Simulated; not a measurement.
# TlHgN3O6, r2SCAN: a self-consistent calculation at fixed positions

Program: an electronic-structure code (development build), plane waves with its own PAW datasets. The cell is strained, with displaced atoms. It was generated, and needn't be a real material.

## Input

Lengths are in Å, energies in eV and positions fractional. Keys for the starting density, mixing and convergence are left out.

```yaml
crystal:
  lattice:
    - [5.383731, -0.008328, 0.013589]
    - [-0.008328, 5.352768, -0.021947]
    - [0.013589, -0.021947, 5.349527]
  atoms:
    - { symbol: Tl, position: [0.99609, 0.023701, 0.989264] }
    - { symbol: Hg, position: [0.518814, 0.497254, 0.504877] }
    - { symbol: "N", position: [0.020222, 0.529471, 0.48651] }
    - { symbol: "N", position: [0.51205, 0.986625, 0.522975] }
    - { symbol: "N", position: [0.490516, 0.517114, 0.007017] }
    - { symbol: O, position: [0.003293, 0.258214, 0.526441] }
    - { symbol: O, position: [0.03289, 0.732362, 0.530157] }
    - { symbol: O, position: [0.508967, 0.995386, 0.240987] }
    - { symbol: O, position: [0.493836, 0.01304, 0.79631] }
    - { symbol: O, position: [0.260592, 0.469417, 0.968014] }
    - { symbol: O, position: [0.751634, 0.525369, 0.986212] }
kpoints:
  mp_grid: { grid: [4, 4, 4], shift: [0.0, 0.0, 0.5] }
magnetization:
  spin_polarized: false
scf:
  occupations: { method: fermi_dirac }
  lower_state_search: "off"
hamiltonian:
  pseudopotentials: { kind: paw }
  xc: r2scan
basis:
  ecutwfc: 500
```

## Result

- Free energy: -29826.8976 eV per cell, -2711.5361 eV per atom (its zero depends on the PAW datasets)
- Energy extrapolated to zero smearing: -29826.7491 eV per cell
- Valence electrons: 84
- k-points at the start of the run: 32
- Spin: not polarised

Electrons near each atom are the smooth valence density's integral over a sphere (radii in Å: Tl 1.40, Hg 1.40, N 1.02, O 0.95). The spheres may overlap, only waves up to 11 Å⁻¹ are summed, and the values aren't ionic charges.

| Atom | Electrons |
|---|---|
| Tl 1 | 11.11 |
| Hg 2 | 18.50 |
| N 3 | 5.99 |
| N 4 | 4.78 |
| N 5 | 5.37 |
| O 6 | 5.52 |
| O 7 | 6.19 |
| O 8 | 5.45 |
| O 9 | 5.51 |
| O 10 | 5.79 |
| O 11 | 5.57 |

Long-wave Fourier components of the smooth valence density, as its integral over the cell times exp(-iG·r), in electrons:

| h k l | d, Å | Re | Im |
|---|---|---|---|
| 1 0 0 | 5.384 | -11.4 | 0.74 |
| 0 1 0 | 5.353 | -11.5 | -0.81 |
| 0 0 1 | 5.349 | -8.91 | 4.37 |
| 1 0 1 | 3.804 | 9.17 | 0.87 |
| 1 -1 0 | 3.802 | 9.88 | 0.63 |
| 0 1 -1 | 3.799 | 11.7 | -1.18 |
| 1 1 0 | 3.790 | 8.41 | -1.51 |
| 1 0 -1 | 3.785 | 7.06 | -1.73 |
| 0 1 1 | 3.768 | 13.0 | -2.12 |
| 1 -1 1 | 3.113 | 5.74 | 3.22 |
| 1 1 -1 | 3.096 | 1.10 | -1.12 |
| 1 1 1 | 3.089 | 0.17 | 0.00 |
| 1 -1 -1 | 3.085 | 4.88 | 1.69 |
| 2 0 0 | 2.692 | 33.0 | -4.49 |

This state isn't known to be the ground state.
